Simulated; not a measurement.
# Ge2Zn2P4, r2SCAN with spin-orbit coupling: a self-consistent calculation at fixed positions

Program: an electronic-structure code (development build), plane waves with its own PAW datasets. The cell is strained, with displaced atoms. It was generated, and needn't be a real material.

## Input

Lengths are in Å, energies in eV and positions fractional. Keys for the starting density, mixing and convergence are left out.

```yaml
crystal:
  lattice:
    - [0.038153, 5.363695, -0.005829]
    - [5.435593, 0.038153, 0.012897]
    - [2.724166, 2.706668, -5.426592]
  atoms:
    - { symbol: Ge, position: [0.506919, 0.491539, 0.002992] }
    - { symbol: Ge, position: [0.256419, 0.76993, 0.463091] }
    - { symbol: Zn, position: [0.995103, 0.959558, 0.016127] }
    - { symbol: Zn, position: [0.721545, 0.220785, 0.514704] }
    - { symbol: P, position: [0.377068, 0.37644, 0.74465] }
    - { symbol: P, position: [0.618782, 0.115417, 0.234513] }
    - { symbol: P, position: [0.846515, 0.847904, 0.750626] }
    - { symbol: P, position: [0.135352, 0.592352, 0.26241] }
kpoints:
  mp_grid: { grid: [4, 4, 4], shift: [0.0, 0.5, 0.0] }
magnetization:
  noncollinear: true
  spin_orbit: true
scf:
  occupations: { method: fermi_dirac }
hamiltonian:
  pseudopotentials: { kind: paw_fr }
  xc: r2scan
basis:
  ecutwfc: 500
```

## Result

- Free energy: -18284.5242 eV per cell, -2285.5655 eV per atom (its zero depends on the PAW datasets)
- Energy extrapolated to zero smearing: -18284.5241 eV per cell
- Valence electrons: 72
- k-points at the start of the run: 32
- Spin: spinor wavefunctions, with every site's spin moment under 0.01 μB

Electrons near each atom are the smooth valence density's integral over a sphere (radii in Å: Ge 1.40, Zn 1.40, P 1.39). The spheres may overlap, only waves up to 11 Å⁻¹ are summed, and the values aren't ionic charges.

| Atom | Electrons |
|---|---|
| Ge 1 | 13.43 |
| Ge 2 | 13.26 |
| Zn 3 | 11.44 |
| Zn 4 | 11.57 |
| P 5 | 4.60 |
| P 6 | 4.82 |
| P 7 | 4.76 |
| P 8 | 4.78 |

Long-wave Fourier components of the smooth valence density, as the integral over the cell of the density times exp(-iG·r), in electrons:

| h k l | d, Å | Re | Im |
|---|---|---|---|
| 0 0 1 | 5.430 | 0.28 | -3.01 |
| 0 1 0 | 4.870 | 0.73 | 3.54 |
| 0 1 1 | 4.851 | -1.50 | -0.77 |
| 1 0 1 | 4.813 | -3.85 | 1.60 |
| 1 0 0 | 4.805 | -4.54 | -0.67 |
| 1 1 1 | 3.845 | 0.34 | -1.86 |
| 1 -1 0 | 3.791 | -0.15 | -3.20 |
| 1 1 0 | 3.140 | 34.9 | 11.8 |
| 1 1 2 | 3.135 | 37.7 | -2.89 |
| 1 -1 1 | 3.115 | 36.3 | 6.06 |
| 1 -1 -1 | 3.101 | 36.0 | -10.2 |
| 0 1 -1 | 3.019 | -6.64 | 1.35 |
| 0 1 2 | 3.006 | -4.46 | 0.47 |
| 1 0 2 | 3.004 | 3.48 | -0.53 |

This state isn't known to be the ground state.
